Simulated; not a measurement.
# MgBr2, r2SCAN: a self-consistent calculation at fixed positions

Program: an electronic-structure code (development build), plane waves with its own PAW datasets. The cell is a known structure type with other elements put in, then strained and with its atoms displaced. It was generated, and needn't be a real material.

## Input

Lengths are in Å, energies in eV and positions fractional. Keys for the starting density, mixing and convergence are left out.

```yaml
crystal:
  lattice:
    - [3.853737, -0.005989, 0.022797]
    - [-1.932055, 3.250273, -0.009743]
    - [0.037662, 0.003159, 6.354778]
  atoms:
    - { symbol: Mg, position: [0.902944, 0.940125, 0.999713] }
    - { symbol: Br, position: [0.323978, 0.611142, 0.755092] }
    - { symbol: Br, position: [0.703482, 0.30643, 0.256191] }
kpoints:
  mp_grid: { grid: [5, 6, 3], shift: [0.0, 0.5, 0.5] }
magnetization:
  spin_polarized: false
scf:
  occupations: { method: fermi_dirac }
  lower_state_search: "off"
hamiltonian:
  pseudopotentials: { kind: paw }
  xc: r2scan
basis:
  ecutwfc: 500
```

## Result

- Free energy: -7517.0351 eV per cell, -2505.6784 eV per atom (its zero depends on the PAW datasets)
- Energy extrapolated to zero smearing: -7517.0351 eV per cell
- Valence electrons: 24
- k-points at the start of the run: 45
- Spin: not polarised

Electrons near each atom are the smooth valence density's integral over a sphere (radii in Å: Mg 1.40, Br 1.40). The spheres may overlap, only waves up to 11 Å⁻¹ are summed, and the values aren't ionic charges.

| Atom | Electrons |
|---|---|
| Mg 1 | 8.93 |
| Br 2 | 6.17 |
| Br 3 | 6.17 |

Long-wave Fourier components of the smooth valence density, as its integral over the cell times exp(-iG·r), in electrons:

| h k l | d, Å | Re | Im |
|---|---|---|---|
| 0 0 1 | 6.354 | 8.81 | 0.00 |
| 1 -1 0 | 3.319 | 3.58 | 3.00 |
| 1 0 0 | 3.309 | 3.47 | 4.44 |
| 0 1 0 | 3.247 | 3.05 | 1.69 |
| 0 0 2 | 3.177 | 0.83 | 0.48 |
| 1 -1 1 | 2.953 | 2.39 | 3.47 |
| 1 0 1 | 2.948 | 10.8 | 3.40 |
| 1 -1 -1 | 2.930 | 11.1 | 0.22 |
| 1 0 -1 | 2.922 | 0.57 | 4.31 |
| 0 1 1 | 2.893 | 2.09 | 1.58 |
| 0 1 -1 | 2.890 | 10.6 | 3.80 |
| 1 -1 2 | 2.306 | 7.43 | 0.90 |
| 1 0 2 | 2.304 | 6.27 | 3.43 |
| 1 -1 -2 | 2.284 | 7.60 | 0.98 |

This state isn't known to be the ground state.
